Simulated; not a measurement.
# S4SnHgCu2, PBE with spin-orbit coupling: a self-consistent calculation at fixed positions

Program: an electronic-structure code (development build), plane waves with its own PAW datasets. The cell is a known structure type with other elements put in, then strained and with its atoms displaced. It was generated, and needn't be a real material.

## Input

Lengths are in Å, energies in eV and positions fractional. Keys for the starting density, mixing and convergence are left out.

```yaml
crystal:
  lattice:
    - [-0.016616, 5.440452, 0.032787]
    - [5.462368, -0.016616, 0.000204]
    - [2.72268, 2.680423, -5.219006]
  atoms:
    - { symbol: S, position: [0.352023, 0.283021, 0.777999] }
    - { symbol: S, position: [0.643128, 0.141582, 0.250034] }
    - { symbol: S, position: [0.881698, 0.849178, 0.701516] }
    - { symbol: S, position: [0.136147, 0.595293, 0.291769] }
    - { symbol: Sn, position: [0.51173, 0.438303, 0.985474] }
    - { symbol: Hg, position: [0.000485, 0.942409, 0.994429] }
    - { symbol: Cu, position: [0.82021, 0.219352, 0.481186], spin: 1, spin_axis: [0.42094, 0.41441, -0.80689] }
    - { symbol: Cu, position: [0.233862, 0.77242, 0.524203], spin: 1, spin_axis: [0.42094, 0.41441, -0.80689] }
kpoints:
  mp_grid: { grid: [4, 4, 4], shift: [0.5, 0.0, 0.5] }
magnetization:
  noncollinear: true
  spin_orbit: true
scf:
  occupations: { method: gaussian, width: 0.241 }
hamiltonian:
  pseudopotentials: { kind: paw_fr }
  xc: pbe
basis:
  ecutwfc: 420
```

## Result

- Free energy: -36739.1289 eV per cell, -4592.3911 eV per atom (its zero depends on the PAW datasets)
- Energy extrapolated to zero smearing: -36739.1286 eV per cell
- Valence electrons: 96
- k-points at the start of the run: 64
- Spin: spinor wavefunctions, with every site's spin moment under 0.01 μB

Electrons near each atom are the smooth valence density's integral over a sphere (radii in Å: S 1.32, Sn 1.40, Hg 1.40, Cu 1.40). The spheres may overlap, only waves up to 11 Å⁻¹ are summed, and the values aren't ionic charges.

| Atom | Electrons |
|---|---|
| S 1 | 5.69 |
| S 2 | 5.63 |
| S 3 | 5.98 |
| S 4 | 5.48 |
| Sn 5 | 12.60 |
| Hg 6 | 18.93 |
| Cu 7 | 19.07 |
| Cu 8 | 18.98 |

Long-wave Fourier components of the smooth valence density, as its integral over the cell times exp(-iG·r), in electrons:

| h k l | d, Å | Re | Im |
|---|---|---|---|
| 0 0 1 | 5.235 | -7.84 | 2.03 |
| 1 0 0 | 4.851 | 15.2 | -1.24 |
| 0 1 0 | 4.843 | 11.6 | 0.12 |
| 0 1 1 | 4.843 | -4.80 | 1.08 |
| 1 0 1 | 4.804 | -0.37 | 0.98 |
| 1 -1 0 | 3.866 | -6.28 | -5.28 |
| 1 1 1 | 3.843 | -8.40 | 9.84 |
| 1 -1 -1 | 3.123 | 41.4 | -24.6 |
| 1 1 0 | 3.111 | 47.1 | 13.3 |
| 1 -1 1 | 3.098 | 50.0 | -2.83 |
| 1 1 2 | 3.085 | 48.7 | -5.86 |
| 1 0 -1 | 2.954 | -8.71 | 1.92 |
| 0 1 -1 | 2.941 | 3.25 | -1.17 |
| 0 1 2 | 2.941 | 17.5 | 0.01 |

This state isn't known to be the ground state.
